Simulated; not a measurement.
# Al2MgC2, PBE: a self-consistent calculation at fixed positions

Program: an electronic-structure code (development build), plane waves with its own PAW datasets. The cell is a crystal's, with a point defect. It was generated, and needn't be a real material.

## Input

Lengths are in Å, energies in eV and positions fractional. Keys for the starting density, mixing and convergence are left out.

```yaml
crystal:
  lattice:
    - [3.350412, 0.047581, 0.030596]
    - [-1.634, 2.792941, -0.029479]
    - [0.052703, -0.028205, 5.660272]
  atoms:
    - { symbol: Al, position: [0.268992, 0.583214, 0.343456] }
    - { symbol: Mg, position: [0.626609, 0.364122, 0.645224] }
    - { symbol: C, position: [0.26121, 0.58341, 0.698662] }
    - { symbol: C, position: [0.702593, 0.375355, 0.28876] }
    - { symbol: Al, position: [0.05173, 0.066857, 0.959062] }
kpoints:
  mp_grid: { grid: [6, 6, 3], shift: [0.0, 0.5, 0.5] }
magnetization:
  spin_polarized: false
scf:
  occupations: { method: fermi_dirac }
  lower_state_search: "off"
hamiltonian:
  pseudopotentials: { kind: paw }
  xc: pbe
basis:
  ecutwfc: 420
```

## Result

- Free energy: -3495.3589 eV per cell, -699.0718 eV per atom (its zero depends on the PAW datasets)
- Energy extrapolated to zero smearing: -3495.3580 eV per cell
- Valence electrons: 24
- k-points at the start of the run: 54
- Spin: not polarised

Electrons near each atom are the smooth valence density's integral over a sphere (radii in Å: Al 1.40, Mg 1.40, C 1.06). The spheres may overlap, only waves up to 11 Å⁻¹ are summed, and the values aren't ionic charges.

| Atom | Electrons |
|---|---|
| Al 1 | 3.59 |
| Mg 2 | 10.86 |
| C 3 | 4.11 |
| C 4 | 4.04 |
| Al 5 | 2.15 |

Long-wave Fourier components of the smooth valence density, as its integral over the cell times exp(-iG·r), in electrons:

| h k l | d, Å | Re | Im |
|---|---|---|---|
| 0 0 1 | 5.659 | -6.70 | 5.87 |
| 1 0 0 | 2.916 | -5.48 | 4.34 |
| 1 -1 0 | 2.842 | -2.50 | -6.47 |
| 0 0 2 | 2.830 | -5.73 | -6.47 |
| 0 1 0 | 2.816 | -8.44 | -5.67 |
| 1 0 1 | 2.603 | 3.31 | -5.88 |
| 1 0 -1 | 2.581 | 3.18 | 0.49 |
| 1 -1 1 | 2.562 | 2.87 | 3.61 |
| 0 1 -1 | 2.531 | 2.10 | 6.45 |
| 1 -1 -1 | 2.519 | -0.84 | 3.96 |
| 0 1 1 | 2.511 | 5.48 | -0.57 |
| 1 0 2 | 2.042 | 3.74 | 2.71 |
| 1 -1 2 | 2.027 | -3.34 | 2.02 |
| 1 0 -2 | 2.020 | -1.31 | -4.89 |

This state isn't known to be the ground state.
